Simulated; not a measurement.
# As2I3, r2SCAN +U: a self-consistent calculation at fixed positions

Program: an electronic-structure code (development build), plane waves with its own PAW datasets. The cell is a known structure type with other elements put in, at an estimated volume. It was generated, and needn't be a real material.

## Input

Lengths are in Å, energies in eV and positions fractional. Keys for the starting density, mixing and convergence are left out.

```yaml
crystal:
  lattice:
    - [4.394694, 0.0, 0.0]
    - [-2.197347, 3.805919, 0.0]
    - [-2.197347, 1.26864, 10.326673]
  atoms:
    - { symbol: As, position: [0.6, 0.4, 0.8] }
    - { symbol: As, position: [0.4, 0.6, 0.2] }
    - { symbol: I, position: [0.789, 0.211, 0.367] }
    - { symbol: I, position: [0.211, 0.789, 0.633] }
    - { symbol: I, position: [0.0, 0.0, 0.0] }
kpoints:
  mp_grid: { grid: [5, 5, 2], shift: [0.0, 0.0, 0.5] }
magnetization:
  spin_polarized: false
scf:
  occupations: { method: fermi_dirac }
  lower_state_search: "off"
hamiltonian:
  pseudopotentials: { kind: paw }
  xc: r2scan
  hubbard:
    projectors: all-electron-ortho-atomic
    sites: [{ species: As, l: p, u_eff: 6.5 }]
basis:
  ecutwfc: 500
```

## Result

- Free energy: -32301.2399 eV per cell, -6460.2480 eV per atom (its zero depends on the PAW datasets)
- Energy extrapolated to zero smearing: -32301.1647 eV per cell
- Valence electrons: 81
- k-points at the start of the run: 15
- Spin: not polarised

Electrons near each atom are the smooth valence density's integral over a sphere (radii in Å: As 1.40, I 1.40). The spheres may overlap, only waves up to 11 Å⁻¹ are summed, and the values aren't ionic charges.

| Atom | Electrons |
|---|---|
| As 1 | 13.54 |
| As 2 | 13.54 |
| I 3 | 14.97 |
| I 4 | 14.97 |
| I 5 | 14.95 |

Eigenvalues of the Hubbard occupation matrices (for one spin):

- As 1 4p: 0.22 0.61 0.68
- As 2 4p: 0.22 0.61 0.68

Long-wave Fourier components of the smooth valence density, as its integral over the cell times exp(-iG·r), in electrons:

| h k l | d, Å | Re | Im |
|---|---|---|---|
| 0 0 1 | 10.327 | 3.37 | 0.00 |
| 0 0 2 | 5.163 | -9.57 | 0.00 |
| 0 1 0 | 3.777 | -0.38 | 0.00 |
| 1 0 0 | 3.777 | -0.38 | 0.00 |
| 1 -1 -1 | 3.777 | -0.68 | 0.00 |
| 0 1 1 | 3.696 | -2.13 | 0.00 |
| 1 0 -1 | 3.696 | -2.13 | 0.00 |
| 1 -1 0 | 3.696 | -2.15 | 0.00 |
| 0 0 3 | 3.442 | 11.6 | 0.00 |
| 0 1 -1 | 3.416 | 6.39 | 0.00 |
| 1 0 1 | 3.416 | 6.39 | 0.00 |
| 1 -1 -2 | 3.416 | 5.89 | 0.00 |
| 0 1 2 | 3.243 | 51.8 | 0.00 |
| 1 -1 1 | 3.243 | 51.6 | 0.00 |

A later search on this cell and these settings reached a state 115 meV per atom lower, so the state above isn't the ground state.
